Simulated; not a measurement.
# Th6Ga6, PBE: a self-consistent calculation at fixed positions

Program: an electronic-structure code (development build), plane waves with its own PAW datasets. The cell is a known structure type with other elements put in, then strained and with its atoms displaced. It was generated, and needn't be a real material.

## Input

Lengths are in Å, energies in eV and positions fractional. Keys for the starting density, mixing and convergence are left out.

```yaml
crystal:
  lattice:
    - [6.268615, 6.206447, -0.001858]
    - [6.31698, -6.255076, -0.06834]
    - [0.023721, -0.022588, -4.220848]
  atoms:
    - { symbol: Th, position: [0.672455, 0.963136, 0.75727] }
    - { symbol: Th, position: [0.31319, 0.998992, 0.247552] }
    - { symbol: Th, position: [0.940626, 0.695338, 0.260159] }
    - { symbol: Th, position: [0.025953, 0.291822, 0.739607] }
    - { symbol: Th, position: [0.325892, 0.660105, 0.685596] }
    - { symbol: Th, position: [0.657133, 0.333555, 0.239895] }
    - { symbol: Ga, position: [0.400697, 0.298933, 0.759389] }
    - { symbol: Ga, position: [0.588649, 0.70507, 0.23924] }
    - { symbol: Ga, position: [0.28901, 0.392208, 0.252236] }
    - { symbol: Ga, position: [0.691015, 0.592212, 0.726936] }
    - { symbol: Ga, position: [0.045542, 0.927499, 0.775193] }
    - { symbol: Ga, position: [0.924388, 0.045683, 0.199176] }
kpoints:
  mp_grid: { grid: [2, 2, 4], shift: [0.0, 0.0, 0.5] }
magnetization:
  spin_polarized: false
scf:
  occupations: { method: fermi_dirac }
  lower_state_search: "off"
hamiltonian:
  pseudopotentials: { kind: paw }
  xc: pbe
basis:
  ecutwfc: 420
```

## Result

- Free energy: -102104.2049 eV per cell, -8508.6837 eV per atom (its zero depends on the PAW datasets)
- Energy extrapolated to zero smearing: -102103.9632 eV per cell
- Valence electrons: 150
- k-points at the start of the run: 8
- Spin: not polarised

Electrons near each atom are the smooth valence density's integral over a sphere (radii in Å: Th 1.40, Ga 1.40). The spheres may overlap, only waves up to 11 Å⁻¹ are summed, and the values aren't ionic charges.

| Atom | Electrons |
|---|---|
| Th 1 | 8.48 |
| Th 2 | 8.43 |
| Th 3 | 8.48 |
| Th 4 | 8.43 |
| Th 5 | 8.48 |
| Th 6 | 8.47 |
| Ga 7 | 12.16 |
| Ga 8 | 12.24 |
| Ga 9 | 12.15 |
| Ga 10 | 12.21 |
| Ga 11 | 12.21 |
| Ga 12 | 12.23 |

Long-wave Fourier components of the smooth valence density, as its integral over the cell times exp(-iG·r), in electrons:

| h k l | d, Å | Re | Im |
|---|---|---|---|
| 0 1 0 | 8.889 | -0.64 | 3.06 |
| 1 0 0 | 8.821 | -4.61 | 2.16 |
| 1 1 0 | 6.292 | 8.00 | 1.60 |
| 1 -1 0 | 6.230 | 39.6 | 1.39 |
| 0 2 0 | 4.444 | -0.25 | 5.82 |
| 2 0 0 | 4.410 | 2.27 | 2.24 |
| 0 0 1 | 4.221 | 2.13 | -0.23 |
| 1 2 0 | 3.985 | 35.2 | 3.83 |
| 2 1 0 | 3.966 | 34.2 | 5.35 |
| 1 -2 0 | 3.953 | -5.78 | 0.93 |
| 2 -1 0 | 3.935 | 0.91 | 1.55 |
| 0 1 1 | 3.836 | 7.76 | -3.62 |
| 1 0 1 | 3.808 | 5.27 | 2.94 |
| 1 0 -1 | 3.807 | 2.52 | 1.37 |

This state isn't known to be the ground state.
